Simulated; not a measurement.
# Sr3Cd3, a composed functional: a self-consistent calculation at fixed positions

Program: an electronic-structure code (development build), plane waves with its own PAW datasets. The cell is a slab in vacuum. It was generated, and needn't be a real material.

## Input

Lengths are in Å, energies in eV and positions fractional. Keys for the starting density, mixing and convergence are left out.

```yaml
crystal:
  lattice:
    - [3.862751, 0.0, 0.0]
    - [-0.200217, -3.918515, 0.0]
    - [0.0, 0.0, 26.43093181]
  atoms:
    - { symbol: Sr, position: [0.488349, 0.551937, 0.38740485] }
    - { symbol: Sr, position: [0.411062, 0.48368, 0.54544832] }
    - { symbol: Sr, position: [0.42074, 0.521221, 0.6784071] }
    - { symbol: Cd, position: [0.927288, 0.952693, 0.3215929] }
    - { symbol: Cd, position: [0.983288, 0.119438, 0.46201431] }
    - { symbol: Cd, position: [0.914899, 0.064423, 0.61085981] }
kpoints:
  mp_grid: { grid: [5, 5, 1], shift: [0.0, 0.0, 0.0] }
magnetization:
  spin_polarized: false
scf:
  occupations: { method: fermi_dirac }
  lower_state_search: "off"
hamiltonian:
  pseudopotentials: { kind: paw }
  xc: { exchange: { b88: 0.37, rpbe: 0.63 }, correlation: pbesol }
efield:
  axis: 3
  dipole_correction: true
basis:
  ecutwfc: 420
```

## Result

- Free energy: -35508.7174 eV per cell, -5918.1196 eV per atom (its zero depends on the PAW datasets)
- Energy extrapolated to zero smearing: -35508.6425 eV per cell
- Valence electrons: 90
- k-points at the start of the run: 13
- Spin: not polarised

Electrons near each atom are the smooth valence density's integral over a sphere (radii in Å: Sr 1.40, Cd 1.40). The spheres may overlap, only waves up to 11 Å⁻¹ are summed, and the values aren't ionic charges.

| Atom | Electrons |
|---|---|
| Sr 1 | 8.12 |
| Sr 2 | 8.11 |
| Sr 3 | 8.06 |
| Cd 4 | 18.72 |
| Cd 5 | 18.76 |
| Cd 6 | 18.88 |

Long-wave Fourier components of the smooth valence density, as its integral over the cell times exp(-iG·r), in electrons:

| h k l | d, Å | Re | Im |
|---|---|---|---|
| 0 0 1 | 26.431 | -64.4 | -4.60 |
| 0 0 2 | 13.216 | 12.3 | 1.82 |
| 0 0 3 | 8.810 | 21.1 | 5.45 |
| 0 0 4 | 6.608 | -17.0 | -6.15 |
| 0 0 5 | 5.286 | -3.43 | -5.70 |
| 0 0 6 | 4.405 | 10.9 | 22.2 |
| 0 1 0 | 3.918 | 23.3 | -10.2 |
| 0 1 1 | 3.876 | -9.74 | 1.86 |
| 0 1 -1 | 3.876 | -22.3 | 21.9 |
| 1 0 0 | 3.858 | 26.7 | 10.1 |
| 1 0 1 | 3.817 | -15.3 | -15.7 |
| 1 0 -1 | 3.817 | -24.3 | 3.59 |
| 0 0 7 | 3.776 | -0.18 | -29.0 |
| 0 1 2 | 3.757 | -5.08 | -8.99 |

This state isn't known to be the ground state.
